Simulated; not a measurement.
# BSi2Ni6, PBE: a self-consistent calculation at fixed positions

Program: an electronic-structure code (development build), plane waves with its own PAW datasets. The cell is strained, with displaced atoms. It was generated, and needn't be a real material.

## Input

Lengths are in Å, energies in eV and positions fractional. Keys for the starting density, mixing and convergence are left out.

```yaml
crystal:
  lattice:
    - [6.28075, -0.250074, -0.025706]
    - [-3.356946, 5.571657, -0.055743]
    - [-0.01219, -0.03756, 2.855817]
  atoms:
    - { symbol: B, position: [0.018242, 0.047333, 0.487419] }
    - { symbol: Si, position: [0.33066, 0.674628, 0.024885] }
    - { symbol: Si, position: [0.661114, 0.354004, 0.015089] }
    - { symbol: Ni, position: [0.577508, 0.953867, 0.528762] }
    - { symbol: Ni, position: [0.363811, 0.357793, 0.529852] }
    - { symbol: Ni, position: [0.995282, 0.604174, 0.514465] }
    - { symbol: Ni, position: [0.254676, 0.028387, 0.975838] }
    - { symbol: Ni, position: [0.745039, 0.76752, 0.947332] }
    - { symbol: Ni, position: [0.032795, 0.272953, 0.045911] }
kpoints:
  mp_grid: { grid: [4, 4, 6], shift: [0.0, 0.5, 0.5] }
magnetization:
  spin_polarized: false
scf:
  occupations: { method: fermi_dirac }
  lower_state_search: "off"
hamiltonian:
  pseudopotentials: { kind: paw }
  xc: pbe
basis:
  ecutwfc: 420
```

## Result

- Free energy: -36468.5169 eV per cell, -4052.0574 eV per atom (its zero depends on the PAW datasets)
- Energy extrapolated to zero smearing: -36468.4427 eV per cell
- Valence electrons: 119
- k-points at the start of the run: 48
- Spin: not polarised

Electrons near each atom are the smooth valence density's integral over a sphere (radii in Å: B 1.15, Si 1.40, Ni 1.38). The spheres may overlap, only waves up to 11 Å⁻¹ are summed, and the values aren't ionic charges.

| Atom | Electrons |
|---|---|
| B 1 | 3.09 |
| Si 2 | 4.17 |
| Si 3 | 3.75 |
| Ni 4 | 18.03 |
| Ni 5 | 18.30 |
| Ni 6 | 17.93 |
| Ni 7 | 18.14 |
| Ni 8 | 17.92 |
| Ni 9 | 18.25 |

Long-wave Fourier components of the smooth valence density, as its integral over the cell times exp(-iG·r), in electrons:

| h k l | d, Å | Re | Im |
|---|---|---|---|
| 1 -1 0 | 5.625 | 11.6 | 3.14 |
| 0 1 0 | 5.432 | 7.36 | -1.36 |
| 1 0 0 | 5.250 | 5.76 | -7.89 |
| 1 -2 0 | 3.249 | -14.0 | 10.6 |
| 2 -1 0 | 3.133 | -24.5 | -6.62 |
| 1 1 0 | 3.033 | -44.8 | -1.80 |
| 0 0 1 | 2.855 | -0.39 | 8.29 |
| 2 -2 0 | 2.812 | 3.11 | 0.32 |
| 0 2 0 | 2.716 | -1.27 | 8.75 |
| 2 0 0 | 2.625 | 4.78 | -2.54 |
| 0 1 -1 | 2.555 | 22.6 | -6.07 |
| 1 -1 1 | 2.551 | 23.0 | 4.80 |
| 1 -1 -1 | 2.541 | 14.7 | -3.04 |
| 1 0 -1 | 2.530 | 18.0 | 6.30 |

This state isn't known to be the ground state.
